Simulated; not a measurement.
# Be4C2, a composed functional: a self-consistent calculation at fixed positions

Program: an electronic-structure code (development build), plane waves with its own PAW datasets. The cell is a slab in vacuum. It was generated, and needn't be a real material.

## Input

Lengths are in Å, energies in eV and positions fractional. Keys for the starting density, mixing and convergence are left out.

```yaml
crystal:
  lattice:
    - [2.985403, 0.0, 0.0]
    - [1.497099, 2.590288, 0.0]
    - [0.0, 0.0, 20.71197619]
  atoms:
    - { symbol: Be, position: [0.520142, 0.484272, 0.4704202] }
    - { symbol: Be, position: [0.883691, 0.83895, 0.58960942] }
    - { symbol: Be, position: [0.819549, 0.798623, 0.41039058] }
    - { symbol: Be, position: [0.154287, 0.133725, 0.53047601] }
    - { symbol: C, position: [0.185252, 0.183375, 0.4418703] }
    - { symbol: C, position: [0.401717, 0.538138, 0.56171067] }
kpoints:
  mp_grid: { grid: [7, 7, 1], shift: [0.5, 0.0, 0.0] }
magnetization:
  spin_polarized: false
scf:
  occupations: { method: fermi_dirac, width: 0.062 }
  lower_state_search: "off"
hamiltonian:
  pseudopotentials: { kind: paw }
  xc: { exchange: { rpbe: 0.62, slater: 0.38 }, correlation: pbe }
efield:
  axis: 3
  dipole_correction: true
basis:
  ecutwfc: 420
```

## Result

- Free energy: -853.3891 eV per cell, -142.2315 eV per atom (its zero depends on the PAW datasets)
- Energy extrapolated to zero smearing: -853.3885 eV per cell
- Valence electrons: 16
- k-points at the start of the run: 25
- Spin: not polarised

Electrons near each atom are the smooth valence density's integral over a sphere (radii in Å: Be 1.31, C 1.06). The spheres may overlap, only waves up to 11 Å⁻¹ are summed, and the values aren't ionic charges.

| Atom | Electrons |
|---|---|
| Be 1 | 3.40 |
| Be 2 | 3.07 |
| Be 3 | 2.69 |
| Be 4 | 3.49 |
| C 5 | 4.15 |
| C 6 | 4.21 |

Long-wave Fourier components of the smooth valence density, as its integral over the cell times exp(-iG·r), in electrons:

| h k l | d, Å | Re | Im |
|---|---|---|---|
| 0 0 1 | 20.712 | -14.5 | 0.10 |
| 0 0 2 | 10.356 | 10.6 | -0.16 |
| 0 0 3 | 6.904 | -5.57 | 0.14 |
| 0 0 4 | 5.178 | 0.79 | -0.06 |
| 0 0 5 | 4.142 | 2.72 | -0.08 |
| 0 0 6 | 3.452 | -4.62 | 0.23 |
| 0 0 7 | 2.959 | 5.07 | -0.33 |
| 0 1 0 | 2.590 | -1.13 | -1.18 |
| 0 0 8 | 2.589 | -4.50 | 0.37 |
| 1 1 0 | 2.588 | 0.59 | -0.65 |
| 1 0 0 | 2.585 | -0.67 | -3.09 |
| 0 1 1 | 2.570 | 0.19 | 0.21 |
| 0 1 -1 | 2.570 | 1.88 | 2.04 |
| 1 1 1 | 2.569 | -1.39 | 1.90 |

This state isn't known to be the ground state.
